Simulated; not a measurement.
# TeK2Br6, PBEsol: a self-consistent calculation at fixed positions

Program: an electronic-structure code (development build), plane waves with its own PAW datasets. The cell is a known structure type with other elements put in, then strained and with its atoms displaced. It was generated, and needn't be a real material.

## Input

Lengths are in Å, energies in eV and positions fractional. Keys for the starting density, mixing and convergence are left out.

```yaml
crystal:
  lattice:
    - [0.016055, 5.364592, 5.314524]
    - [5.526686, -0.063157, 5.393736]
    - [5.48677, 5.403888, -0.023241]
  atoms:
    - { symbol: Te, position: [0.989127, 0.003573, 0.008219] }
    - { symbol: K, position: [0.246799, 0.254771, 0.254543] }
    - { symbol: K, position: [0.75492, 0.744374, 0.744781] }
    - { symbol: Br, position: [0.749665, 0.244204, 0.252991] }
    - { symbol: Br, position: [0.243398, 0.752843, 0.242597] }
    - { symbol: Br, position: [0.249426, 0.759302, 0.749536] }
    - { symbol: Br, position: [0.755149, 0.248544, 0.750456] }
    - { symbol: Br, position: [0.246157, 0.243884, 0.747179] }
    - { symbol: Br, position: [0.755613, 0.748605, 0.247082] }
kpoints:
  mp_grid: { grid: [3, 3, 3], shift: [0.5, 0.0, 0.5] }
magnetization:
  spin_polarized: false
scf:
  occupations: { method: fermi_dirac, width: 0.0786 }
  lower_state_search: "off"
hamiltonian:
  pseudopotentials: { kind: paw }
  xc: pbesol
basis:
  ecutwfc: 420
```

## Result

- Free energy: -26361.3447 eV per cell, -2929.0383 eV per atom (its zero depends on the PAW datasets)
- Energy extrapolated to zero smearing: -26361.3447 eV per cell
- Valence electrons: 76
- k-points at the start of the run: 14
- Spin: not polarised

Electrons near each atom are the smooth valence density's integral over a sphere (radii in Å: Te 1.40, K 1.40, Br 1.40). The spheres may overlap, only waves up to 11 Å⁻¹ are summed, and the values aren't ionic charges.

| Atom | Electrons |
|---|---|
| Te 1 | 13.90 |
| K 2 | 7.76 |
| K 3 | 7.76 |
| Br 4 | 6.04 |
| Br 5 | 6.05 |
| Br 6 | 6.02 |
| Br 7 | 6.05 |
| Br 8 | 6.05 |
| Br 9 | 6.06 |

Long-wave Fourier components of the smooth valence density, as its integral over the cell times exp(-iG·r), in electrons:

| h k l | d, Å | Re | Im |
|---|---|---|---|
| 0 1 0 | 6.336 | 14.1 | -0.29 |
| 0 0 1 | 6.275 | 13.3 | -0.63 |
| 1 1 1 | 6.237 | 15.7 | -0.03 |
| 1 0 0 | 6.213 | 14.7 | 0.86 |
| 0 1 1 | 5.498 | 9.56 | -0.19 |
| 1 0 1 | 5.415 | 9.51 | 0.06 |
| 1 1 0 | 5.365 | 9.42 | 0.35 |
| 1 -1 0 | 3.866 | 14.7 | 0.48 |
| 1 2 1 | 3.860 | 14.8 | -0.41 |
| 1 1 2 | 3.850 | 14.7 | -0.34 |
| 0 1 -1 | 3.848 | 14.7 | 0.47 |
| 1 0 -1 | 3.820 | 14.6 | 1.20 |
| 2 1 1 | 3.776 | 14.7 | 0.05 |
| 0 2 1 | 3.323 | 10.6 | -0.92 |

This state isn't known to be the ground state.
